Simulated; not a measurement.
# Bi4Sb4O16, r2SCAN: a self-consistent calculation at fixed positions

Program: an electronic-structure code (development build), plane waves with its own PAW datasets. The cell is strained, with displaced atoms. It was generated, and needn't be a real material.

## Input

Lengths are in Å, energies in eV and positions fractional. Keys for the starting density, mixing and convergence are left out.

```yaml
crystal:
  lattice:
    - [1.608478, 2.524765, 5.723509]
    - [5.519411, 0.012307, -0.003106]
    - [-1.586452, 7.294093, -5.611727]
  atoms:
    - { symbol: Bi, position: [0.117374, 0.755823, 0.626513] }
    - { symbol: Bi, position: [0.614412, 0.763744, 0.133306] }
    - { symbol: Bi, position: [0.361274, 0.219557, 0.856919] }
    - { symbol: Bi, position: [0.869122, 0.243068, 0.358134] }
    - { symbol: Sb, position: [0.989453, 0.990143, 0.99871] }
    - { symbol: Sb, position: [0.512262, 0.983959, 0.508226] }
    - { symbol: Sb, position: [0.251402, 0.49621, 0.263144] }
    - { symbol: Sb, position: [0.742965, 0.507412, 0.738687] }
    - { symbol: O, position: [0.1645, 0.959729, 0.834935] }
    - { symbol: O, position: [0.648598, 0.955435, 0.343921] }
    - { symbol: O, position: [0.45651, 0.517627, 0.752138] }
    - { symbol: O, position: [0.93287, 0.560896, 0.249187] }
    - { symbol: O, position: [0.341514, 0.03646, 0.64158] }
    - { symbol: O, position: [0.857529, 0.031695, 0.146739] }
    - { symbol: O, position: [0.07224, 0.460452, 0.771164] }
    - { symbol: O, position: [0.549746, 0.468128, 0.250376] }
    - { symbol: O, position: [0.258778, 0.172221, 0.126544] }
    - { symbol: O, position: [0.736684, 0.182999, 0.610823] }
    - { symbol: O, position: [0.294931, 0.342541, 0.419674] }
    - { symbol: O, position: [0.799761, 0.315179, 0.918698] }
    - { symbol: O, position: [0.244081, 0.828794, 0.383655] }
    - { symbol: O, position: [0.754904, 0.80898, 0.870181] }
    - { symbol: O, position: [0.192646, 0.668628, 0.075598] }
    - { symbol: O, position: [0.700109, 0.660677, 0.562101] }
kpoints:
  mp_grid: { grid: [3, 4, 2], shift: [0.0, 0.5, 0.0] }
magnetization:
  spin_polarized: false
scf:
  occupations: { method: fermi_dirac }
  lower_state_search: "off"
hamiltonian:
  pseudopotentials: { kind: paw }
  xc: r2scan
basis:
  ecutwfc: 500
```

## Result

- Free energy: -84729.0910 eV per cell, -3530.3788 eV per atom (its zero depends on the PAW datasets)
- Energy extrapolated to zero smearing: -84729.0910 eV per cell
- Valence electrons: 216
- k-points at the start of the run: 12
- Spin: not polarised

Electrons near each atom are the smooth valence density's integral over a sphere (radii in Å: Bi 1.40, Sb 1.40, O 0.95). The spheres may overlap, only waves up to 11 Å⁻¹ are summed, and the values aren't ionic charges.

| Atom | Electrons |
|---|---|
| Bi 1 | 12.66 |
| Bi 2 | 12.74 |
| Bi 3 | 12.92 |
| Bi 4 | 12.68 |
| Sb 5 | 13.86 |
| Sb 6 | 13.97 |
| Sb 7 | 14.43 |
| Sb 8 | 14.20 |
| O 9 | 5.83 |
| O 10 | 5.85 |
| O 11 | 5.81 |
| O 12 | 5.79 |
| O 13 | 5.92 |
| O 14 | 5.95 |
| O 15 | 5.80 |
| O 16 | 5.82 |
| O 17 | 5.71 |
| O 18 | 5.81 |
| O 19 | 5.90 |
| O 20 | 5.74 |
| O 21 | 5.76 |
| O 22 | 5.83 |
| O 23 | 5.75 |
| O 24 | 5.86 |

Long-wave Fourier components of the smooth valence density, as the integral over the cell of the density times exp(-iG·r), in electrons:

| h k l | d, Å | Re | Im |
|---|---|---|---|
| 0 0 1 | 8.941 | -2.97 | -0.04 |
| 1 0 0 | 6.075 | -0.94 | 0.53 |
| 1 0 -1 | 5.695 | 17.8 | 0.15 |
| 0 1 0 | 5.314 | 2.54 | 2.98 |
| 0 1 -1 | 4.801 | 1.41 | -2.01 |
| 1 1 -1 | 4.546 | -3.17 | 1.83 |
| 1 0 1 | 4.546 | 14.5 | -0.85 |
| 1 1 0 | 4.509 | -1.62 | 0.69 |
| 0 0 2 | 4.470 | -20.2 | 0.78 |
| 0 1 1 | 4.366 | 3.59 | 0.21 |
| 1 0 -2 | 4.097 | -1.59 | -0.63 |
| 1 1 -2 | 3.712 | 3.00 | 2.48 |
| 1 1 1 | 3.651 | 19.0 | -1.29 |
| 1 -1 0 | 3.631 | 1.76 | -1.03 |

This state isn't known to be the ground state.
